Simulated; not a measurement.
# Pb4Cu4, r2SCAN: a self-consistent calculation at fixed positions

Program: an electronic-structure code (development build), plane waves with its own PAW datasets. The cell is a known structure type with other elements put in, at an estimated volume. It was generated, and needn't be a real material.

## Input

Lengths are in Å, energies in eV and positions fractional. Keys for the starting density, mixing and convergence are left out.

```yaml
crystal:
  lattice:
    - [5.882208, 0.0, 0.0]
    - [-0.293709, 6.0268, 0.0]
    - [-1.29621, -1.810685, 5.895168]
  atoms:
    - { symbol: Pb, position: [0.198, 0.101, 0.286] }
    - { symbol: Pb, position: [0.802, 0.899, 0.714] }
    - { symbol: Cu, position: [0.675, 0.794, 0.166] }
    - { symbol: Cu, position: [0.325, 0.206, 0.834] }
    - { symbol: Pb, position: [0.877, 0.303, 0.049] }
    - { symbol: Pb, position: [0.123, 0.697, 0.951] }
    - { symbol: Cu, position: [0.281, 0.653, 0.489] }
    - { symbol: Cu, position: [0.719, 0.347, 0.511] }
kpoints:
  mp_grid: { grid: [3, 3, 3], shift: [0.0, 0.5, 0.0] }
magnetization:
  spin_polarized: false
scf:
  occupations: { method: cold, width: 0.0503 }
  lower_state_search: "off"
hamiltonian:
  pseudopotentials: { kind: paw }
  xc: r2scan
basis:
  ecutwfc: 500
```

## Result

- Free energy: -74199.9690 eV per cell, -9274.9961 eV per atom (its zero depends on the PAW datasets)
- Energy extrapolated to zero smearing: -74199.9695 eV per cell
- Valence electrons: 132
- k-points at the start of the run: 14
- Spin: not polarised

Electrons near each atom are the smooth valence density's integral over a sphere (radii in Å: Pb 1.40, Cu 1.40). The spheres may overlap, only waves up to 11 Å⁻¹ are summed, and the values aren't ionic charges.

| Atom | Electrons |
|---|---|
| Pb 1 | 12.12 |
| Pb 2 | 12.12 |
| Cu 3 | 18.00 |
| Cu 4 | 18.00 |
| Pb 5 | 12.17 |
| Pb 6 | 12.17 |
| Cu 7 | 18.02 |
| Cu 8 | 18.02 |

Long-wave Fourier components of the smooth valence density, as its integral over the cell times exp(-iG·r), in electrons:

| h k l | d, Å | Re | Im |
|---|---|---|---|
| 0 0 1 | 5.895 | -0.54 | 0.00 |
| 0 1 0 | 5.761 | 0.48 | 0.00 |
| 1 0 0 | 5.720 | 1.05 | 0.00 |
| 0 1 -1 | 4.902 | 1.86 | 0.00 |
| 1 0 -1 | 4.673 | 2.82 | 0.00 |
| 1 -1 0 | 4.308 | -0.14 | 0.00 |
| 1 1 -1 | 3.909 | -9.25 | 0.00 |
| 1 1 0 | 3.849 | 0.23 | 0.00 |
| 1 0 1 | 3.704 | 19.3 | 0.00 |
| 0 1 1 | 3.623 | 25.9 | 0.00 |
| 1 -1 1 | 3.560 | 27.4 | 0.00 |
| 1 -1 -1 | 3.402 | 2.71 | 0.00 |
| 0 1 -2 | 3.006 | -52.1 | 0.00 |
| 0 2 -1 | 2.953 | -14.8 | 0.00 |

This state isn't known to be the ground state.
